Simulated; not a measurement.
# Zn2P2Sr, r2SCAN: a self-consistent calculation at fixed positions

Program: an electronic-structure code (development build), plane waves with its own PAW datasets. The cell is a known structure type with other elements put in, at an estimated volume. It was generated, and needn't be a real material.

## Input

Lengths are in Å, energies in eV and positions fractional. Keys for the starting density, mixing and convergence are left out.

```yaml
crystal:
  lattice:
    - [2.091392, 3.622396, 0.0]
    - [-2.091392, 3.622396, 0.0]
    - [0.0, 0.0, 7.081106]
  atoms:
    - { symbol: Zn, position: [0.3333, 0.3334, 0.6318] }
    - { symbol: Zn, position: [0.6667, 0.6666, 0.3682] }
    - { symbol: P, position: [0.3333, 0.3334, 0.2606] }
    - { symbol: P, position: [0.6667, 0.6666, 0.7394] }
    - { symbol: Sr, position: [0.0, 0.0, 0.0] }
kpoints:
  mp_grid: { grid: [5, 5, 3], shift: [0.0, 0.0, 0.0] }
magnetization:
  spin_polarized: false
scf:
  occupations: { method: fermi_dirac }
  lower_state_search: "off"
hamiltonian:
  pseudopotentials: { kind: paw }
  xc: r2scan
basis:
  ecutwfc: 500
```

## Result

- Free energy: -11728.7718 eV per cell, -2345.7544 eV per atom (its zero depends on the PAW datasets)
- Energy extrapolated to zero smearing: -11728.7716 eV per cell
- Valence electrons: 44
- k-points at the start of the run: 24
- Spin: not polarised

Electrons near each atom are the smooth valence density's integral over a sphere (radii in Å: Zn 1.40, P 1.39, Sr 1.40). The spheres may overlap, only waves up to 11 Å⁻¹ are summed, and the values aren't ionic charges.

| Atom | Electrons |
|---|---|
| Zn 1 | 11.20 |
| Zn 2 | 11.20 |
| P 3 | 4.58 |
| P 4 | 4.58 |
| Sr 5 | 8.04 |

Long-wave Fourier components of the smooth valence density, as its integral over the cell times exp(-iG·r), in electrons:

| h k l | d, Å | Re | Im |
|---|---|---|---|
| 0 0 1 | 7.081 | -7.18 | 0.00 |
| 0 1 0 | 3.622 | -6.19 | 0.00 |
| 1 1 0 | 3.622 | -6.18 | 0.00 |
| 1 0 0 | 3.622 | -6.18 | 0.00 |
| 0 0 2 | 3.541 | -1.03 | 0.00 |
| 0 1 1 | 3.225 | 18.5 | 0.00 |
| 0 1 -1 | 3.225 | 3.56 | 0.00 |
| 1 1 1 | 3.225 | 3.56 | 0.00 |
| 1 1 -1 | 3.225 | 18.5 | 0.00 |
| 1 0 1 | 3.225 | 18.5 | 0.00 |
| 1 0 -1 | 3.225 | 3.56 | 0.00 |
| 0 1 2 | 2.532 | -7.46 | 0.00 |
| 0 1 -2 | 2.532 | 18.4 | 0.00 |
| 1 0 2 | 2.532 | -7.47 | 0.00 |

This state isn't known to be the ground state.
